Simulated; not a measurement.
# BaZr4Ga3, PBE: a self-consistent calculation at fixed positions

Program: an electronic-structure code (development build), plane waves with its own PAW datasets. The cell is a known structure type with other elements put in, at an estimated volume. It was generated, and needn't be a real material.

## Input

Lengths are in Å, energies in eV and positions fractional. Keys for the starting density, mixing and convergence are left out.

```yaml
crystal:
  lattice:
    - [4.737133, 0.0, 0.0]
    - [0.0, 4.737133, 0.0]
    - [0.0, 0.0, 8.849701]
  atoms:
    - { symbol: Ba, position: [0.0, 0.0, 0.0] }
    - { symbol: Zr, position: [0.0, 0.5, 0.3176] }
    - { symbol: Zr, position: [0.5, 0.0, 0.3176] }
    - { symbol: Zr, position: [0.0, 0.5, 0.6824] }
    - { symbol: Zr, position: [0.5, 0.0, 0.6824] }
    - { symbol: Ga, position: [0.0, 0.0, 0.5] }
    - { symbol: Ga, position: [0.5, 0.5, 0.1427] }
    - { symbol: Ga, position: [0.5, 0.5, 0.8573] }
kpoints:
  mp_grid: { grid: [4, 4, 2], shift: [0.5, 0.5, 0.5] }
magnetization:
  spin_polarized: false
scf:
  occupations: { method: gaussian, width: 0.0219 }
  lower_state_search: "off"
hamiltonian:
  pseudopotentials: { kind: paw }
  xc: pbe
basis:
  ecutwfc: 420
```

## Result

- Free energy: -34035.0186 eV per cell, -4254.3773 eV per atom (its zero depends on the PAW datasets)
- Energy extrapolated to zero smearing: -34035.0186 eV per cell
- Valence electrons: 97
- k-points at the start of the run: 3
- Spin: not polarised

Electrons near each atom are the smooth valence density's integral over a sphere (radii in Å: Ba 1.40, Zr 1.40, Ga 1.40). The spheres may overlap, only waves up to 11 Å⁻¹ are summed, and the values aren't ionic charges.

| Atom | Electrons |
|---|---|
| Ba 1 | 7.42 |
| Zr 2 | 9.94 |
| Zr 3 | 9.94 |
| Zr 4 | 9.94 |
| Zr 5 | 9.94 |
| Ga 6 | 12.33 |
| Ga 7 | 12.24 |
| Ga 8 | 12.24 |

Long-wave Fourier components of the smooth valence density, as its integral over the cell times exp(-iG·r), in electrons:

| h k l | d, Å | Re | Im |
|---|---|---|---|
| 0 0 1 | 8.850 | -6.29 | 0.00 |
| 0 1 0 | 4.737 | -4.88 | 0.00 |
| 1 0 0 | 4.737 | -4.88 | 0.00 |
| 0 0 2 | 4.425 | -10.2 | 0.00 |
| 0 1 1 | 4.176 | -18.4 | 0.00 |
| 0 1 -1 | 4.176 | -18.4 | 0.00 |
| 1 0 1 | 4.176 | -18.4 | 0.00 |
| 1 0 -1 | 4.176 | -18.4 | 0.00 |
| 1 1 0 | 3.350 | 6.78 | 0.00 |
| 1 -1 0 | 3.350 | 6.78 | 0.00 |
| 0 1 2 | 3.234 | 17.6 | 0.00 |
| 0 1 -2 | 3.234 | 17.6 | 0.00 |
| 1 0 2 | 3.234 | 17.6 | 0.00 |
| 1 0 -2 | 3.234 | 17.6 | 0.00 |

This state isn't known to be the ground state.
